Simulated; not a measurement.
# S6Tl6B2, a composed functional: a self-consistent calculation at fixed positions

Program: an electronic-structure code (development build), plane waves with its own PAW datasets. The cell is a slab in vacuum. It was generated, and needn't be a real material.

## Input

Lengths are in Å, energies in eV and positions fractional. Keys for the starting density, mixing and convergence are left out.

```yaml
crystal:
  lattice:
    - [5.200148, 0.0, 0.0]
    - [-0.463652, -6.604929, 0.0]
    - [0.0, 0.0, 25.07034827]
  atoms:
    - { symbol: S, position: [0.586918, 0.433215, 0.66032505] }
    - { symbol: S, position: [0.281279, 0.568288, 0.46708134] }
    - { symbol: Tl, position: [0.704, 0.324697, 0.3953202] }
    - { symbol: Tl, position: [0.200596, 0.672608, 0.58732836] }
    - { symbol: Tl, position: [0.258638, 0.672178, 0.35191811] }
    - { symbol: Tl, position: [0.670829, 0.332342, 0.54297799] }
    - { symbol: B, position: [0.316127, 0.250864, 0.66095405] }
    - { symbol: B, position: [0.56627, 0.747941, 0.47018689] }
    - { symbol: S, position: [0.180922, 0.172367, 0.59767156] }
    - { symbol: S, position: [0.726133, 0.822704, 0.4062468] }
    - { symbol: S, position: [0.698523, 0.823441, 0.53304868] }
    - { symbol: S, position: [0.241625, 0.17156, 0.33904595] }
    - { symbol: Tl, position: [0.728474, 0.96881, 0.65895607] }
    - { symbol: Tl, position: [0.144338, 0.019173, 0.46832574] }
kpoints:
  mp_grid: { grid: [4, 3, 1], shift: [0.5, 0.0, 0.0] }
magnetization:
  spin_polarized: false
scf:
  occupations: { method: fermi_dirac }
  lower_state_search: "off"
hamiltonian:
  pseudopotentials: { kind: paw }
  xc:
    exchange: { pbe: { weight: 1.0, kappa: 0.826, mu: 0.2533 } }
    correlation: { pbe: { weight: 1.0, beta: 0.0873 } }
efield:
  axis: 3
  dipole_correction: true
basis:
  ecutwfc: 420
```

## Result

- Free energy: -74684.5040 eV per cell, -5334.6074 eV per atom (its zero depends on the PAW datasets)
- Energy extrapolated to zero smearing: -74684.3905 eV per cell
- Valence electrons: 120
- k-points at the start of the run: 6
- Spin: not polarised

Electrons near each atom are the smooth valence density's integral over a sphere (radii in Å: S 1.32, Tl 1.40, B 1.15). The spheres may overlap, only waves up to 11 Å⁻¹ are summed, and the values aren't ionic charges.

| Atom | Electrons |
|---|---|
| S 1 | 5.40 |
| S 2 | 5.43 |
| Tl 3 | 11.14 |
| Tl 4 | 11.17 |
| Tl 5 | 11.15 |
| Tl 6 | 11.16 |
| B 7 | 2.96 |
| B 8 | 3.33 |
| S 9 | 5.44 |
| S 10 | 5.41 |
| S 11 | 5.51 |
| S 12 | 5.01 |
| Tl 13 | 11.13 |
| Tl 14 | 11.18 |

Long-wave Fourier components of the smooth valence density, as its integral over the cell times exp(-iG·r), in electrons:

| h k l | d, Å | Re | Im |
|---|---|---|---|
| 0 0 1 | 25.070 | -92.9 | 2.25 |
| 0 0 2 | 12.535 | 33.2 | -1.61 |
| 0 0 3 | 8.357 | 15.2 | -0.70 |
| 0 1 0 | 6.605 | 0.97 | 0.89 |
| 0 1 1 | 6.387 | 2.03 | 4.16 |
| 0 1 -1 | 6.387 | -2.34 | -6.58 |
| 0 0 4 | 6.268 | -26.1 | 0.77 |
| 0 1 2 | 5.843 | -2.52 | -2.94 |
| 0 1 -2 | 5.843 | 1.02 | 5.81 |
| 1 0 0 | 5.187 | -8.05 | -2.42 |
| 0 1 3 | 5.182 | -1.84 | -4.34 |
| 0 1 -3 | 5.182 | 0.04 | 2.94 |
| 1 0 1 | 5.080 | -5.53 | -0.79 |
| 1 0 -1 | 5.080 | 15.4 | 4.04 |

This state isn't known to be the ground state.
